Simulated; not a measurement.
# Au2Li4Sb2, PBE: a self-consistent calculation at fixed positions

Program: an electronic-structure code (development build), plane waves with its own PAW datasets. The cell is strained, with displaced atoms. It was generated, and needn't be a real material.

## Input

Lengths are in Å, energies in eV and positions fractional. Keys for the starting density, mixing and convergence are left out.

```yaml
crystal:
  lattice:
    - [-6.4907, 3.247624, 3.301495]
    - [3.249151, -0.019736, 3.328834]
    - [3.210562, 3.159195, 0.018853]
  atoms:
    - { symbol: Au, position: [0.370148, 0.192059, 0.115047] }
    - { symbol: Au, position: [0.860063, 0.612237, 0.543403] }
    - { symbol: Li, position: [0.22177, 0.7159, 0.738982] }
    - { symbol: Li, position: [0.7211, 0.249401, 0.250559] }
    - { symbol: Sb, position: [0.003797, 0.007316, 0.049983] }
    - { symbol: Sb, position: [0.487963, 0.440378, 0.496237] }
    - { symbol: Li, position: [0.123726, 0.296354, 0.484903] }
    - { symbol: Li, position: [0.581585, 0.860606, 0.751895] }
kpoints:
  mp_grid: { grid: [3, 5, 5], shift: [0.0, 0.5, 0.0] }
magnetization:
  spin_polarized: false
scf:
  occupations: { method: fermi_dirac }
  lower_state_search: "off"
hamiltonian:
  pseudopotentials: { kind: paw }
  xc: pbe
basis:
  ecutwfc: 420
```

## Result

- Free energy: -40088.7744 eV per cell, -5011.0968 eV per atom (its zero depends on the PAW datasets)
- Energy extrapolated to zero smearing: -40088.7661 eV per cell
- Valence electrons: 80
- k-points at the start of the run: 38
- Spin: not polarised

Electrons near each atom are the smooth valence density's integral over a sphere (radii in Å: Au 1.40, Li 1.40, Sb 1.40). The spheres may overlap, only waves up to 11 Å⁻¹ are summed, and the values aren't ionic charges.

| Atom | Electrons |
|---|---|
| Au 1 | 18.12 |
| Au 2 | 18.00 |
| Li 3 | 2.80 |
| Li 4 | 2.81 |
| Sb 5 | 13.34 |
| Sb 6 | 13.42 |
| Li 7 | 2.89 |
| Li 8 | 2.87 |

Long-wave Fourier components of the smooth valence density, as the integral over the cell of the density times exp(-iG·r), in electrons:

| h k l | d, Å | Re | Im |
|---|---|---|---|
| 1 0 0 | 7.532 | -1.20 | -1.17 |
| 0 1 0 | 3.986 | -4.75 | -9.03 |
| 1 -1 -1 | 3.898 | 10.5 | 13.7 |
| 0 0 1 | 3.837 | -5.75 | -7.12 |
| 1 -1 0 | 3.772 | 23.2 | -25.6 |
| 2 0 0 | 3.766 | 14.7 | 23.2 |
| 0 1 1 | 3.740 | 17.0 | -21.2 |
| 1 0 -1 | 3.712 | 9.89 | -20.0 |
| 1 1 0 | 3.317 | -5.79 | 5.62 |
| 2 -1 -1 | 3.237 | -4.68 | 1.45 |
| 1 0 1 | 3.186 | -2.94 | -9.98 |
| 1 1 1 | 2.983 | 8.42 | 1.21 |
| 2 0 -1 | 2.982 | -4.60 | -0.13 |
| 2 -1 0 | 2.977 | -0.17 | -3.01 |

This state isn't known to be the ground state.
